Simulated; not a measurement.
# TiO3La, r2SCAN +U: a self-consistent calculation at fixed positions

Program: an electronic-structure code (development build), plane waves with its own PAW datasets. The cell is a known structure type with other elements put in, at an estimated volume. It was generated, and needn't be a real material.

## Input

Lengths are in Å, energies in eV and positions fractional. Keys for the starting density, mixing and convergence are left out.

```yaml
crystal:
  lattice:
    - [4.12935561, 0.0, 0.0]
    - [0.0, 4.12935561, 0.0]
    - [0.0, 0.0, 4.12935561]
  symmetry: { detect: false, time_reversal: true }
  atoms:
    - { symbol: Ti, position: [0.0, 0.0, 0.0], spin: 1.0 }
    - { symbol: O, position: [0.5, 0.0, 0.0] }
    - { symbol: O, position: [0.0, 0.5, 0.0] }
    - { symbol: O, position: [0.0, 0.0, 0.5] }
    - { symbol: La, position: [0.5, 0.5, 0.5] }
kpoints:
  mp_grid: { grid: [4, 4, 4], shift: [0.0, 0.0, 0.0] }
magnetization:
  spin_polarized: true
scf:
  occupations: { method: fermi_dirac }
hamiltonian:
  pseudopotentials: { kind: paw }
  xc: r2scan
  hubbard:
    projectors: all-electron-ortho-atomic
    sites: [{ species: Ti, l: d, u_eff: 1.9 }]
basis:
  ecutwfc: 500
```

## Result

- Free energy: -10482.2350 eV per cell, -2096.4470 eV per atom (its zero depends on the PAW datasets)
- Energy extrapolated to zero smearing: -10482.2146 eV per cell
- Valence electrons: 41
- k-points at the start of the run: 36
- Spin: collinear
- Total spin moment of the cell: about 1.0 μB

Electrons near each atom are the smooth valence density's integral over a sphere (radii in Å: Ti 1.40, O 0.95, La 1.40). The spheres may overlap, only waves up to 11 Å⁻¹ are summed, and the values aren't ionic charges. The spin moments are the program's own, from other spheres that don't overlap.

| Atom | Electrons | Spin moment, μB |
|---|---|---|
| Ti 1 | 11.33 | 0.66 |
| O 2 | 5.70 | 0.01 |
| O 3 | 5.70 | -0.01 |
| O 4 | 5.70 | -0.01 |
| La 5 | 7.95 | 0.06 |

Eigenvalues of the Hubbard occupation matrices (spin up; spin down):

- Ti 1 3d: 0.13 0.14 0.22 0.23 0.88; 0.08 0.10 0.10 0.21 0.21

Long-wave Fourier components of the smooth valence density, as its integral over the cell times exp(-iG·r), in electrons:

| h k l | d, Å | Re | Im |
|---|---|---|---|
| 0 0 1 | 4.129 | 8.12 | 0.00 |
| 0 1 0 | 4.129 | 8.12 | 0.00 |
| 1 0 0 | 4.129 | 8.06 | 0.00 |
| 0 1 1 | 2.920 | 6.46 | 0.00 |
| 0 1 -1 | 2.920 | 6.26 | 0.00 |
| 1 0 1 | 2.920 | 6.34 | 0.00 |
| 1 0 -1 | 2.920 | 6.34 | 0.00 |
| 1 1 0 | 2.920 | 6.34 | 0.00 |
| 1 -1 0 | 2.920 | 6.34 | 0.00 |
| 1 1 1 | 2.384 | -7.86 | 0.00 |
| 1 1 -1 | 2.384 | -7.96 | 0.00 |
| 1 -1 1 | 2.384 | -7.96 | 0.00 |
| 1 -1 -1 | 2.384 | -7.86 | 0.00 |
| 0 0 2 | 2.065 | 16.2 | 0.00 |

This state isn't known to be the ground state.
